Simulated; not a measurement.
# Pd3Tb, a composed functional: a self-consistent calculation at fixed positions

Program: an electronic-structure code (development build), plane waves with its own PAW datasets. The cell is a known structure type with other elements put in, at an estimated volume. It was generated, and needn't be a real material.

## Input

Lengths are in Å, energies in eV and positions fractional. Keys for the starting density, mixing and convergence are left out.

```yaml
crystal:
  lattice:
    - [4.067561, 0.0, 0.0]
    - [0.0, 4.067561, 0.0]
    - [0.0, 0.0, 4.067561]
  atoms:
    - { symbol: Pd, position: [0.0, 0.5, 0.5] }
    - { symbol: Pd, position: [0.5, 0.0, 0.5] }
    - { symbol: Pd, position: [0.5, 0.5, 0.0] }
    - { symbol: Tb, position: [0.0, 0.0, 0.0] }
kpoints:
  mp_grid: { grid: [5, 5, 5], shift: [0.0, 0.0, 0.0] }
magnetization:
  spin_polarized: false
scf:
  occupations: { method: fermi_dirac, width: 0.0426 }
  lower_state_search: "off"
hamiltonian:
  pseudopotentials: { kind: paw }
  xc: { exchange: rpw86, correlation: pbe }
basis:
  ecutwfc: 420
```

## Result

- Free energy: -31058.9161 eV per cell, -7764.7290 eV per atom (its zero depends on the PAW datasets)
- Energy extrapolated to zero smearing: -31058.8604 eV per cell
- Valence electrons: 73
- k-points at the start of the run: 10
- Spin: not polarised

Electrons near each atom are the smooth valence density's integral over a sphere (radii in Å: Pd 1.40, Tb 1.40). The spheres may overlap, only waves up to 11 Å⁻¹ are summed, and the values aren't ionic charges.

| Atom | Electrons |
|---|---|
| Pd 1 | 17.39 |
| Pd 2 | 17.39 |
| Pd 3 | 17.39 |
| Tb 4 | 17.09 |

Long-wave Fourier components of the smooth valence density, as its integral over the cell times exp(-iG·r), in electrons:

| h k l | d, Å | Re | Im |
|---|---|---|---|
| 0 1 1 | 2.876 | -0.04 | 0.00 |
| 0 1 -1 | 2.876 | -0.04 | 0.00 |
| 1 0 1 | 2.876 | -0.04 | 0.00 |
| 1 0 -1 | 2.876 | -0.04 | 0.00 |
| 1 1 0 | 2.876 | -0.04 | 0.00 |
| 1 -1 0 | 2.876 | -0.04 | 0.00 |
| 1 1 1 | 2.348 | 36.8 | 0.00 |
| 1 1 -1 | 2.348 | 36.8 | 0.00 |
| 1 -1 1 | 2.348 | 36.8 | 0.00 |
| 1 -1 -1 | 2.348 | 36.8 | 0.00 |
| 0 0 2 | 2.034 | 30.6 | 0.00 |
| 0 2 0 | 2.034 | 30.6 | 0.00 |
| 2 0 0 | 2.034 | 30.6 | 0.00 |
| 0 1 2 | 1.819 | 0.32 | 0.00 |

A later search on this cell and these settings reached a state 42 meV per atom lower, so the state above isn't the ground state.
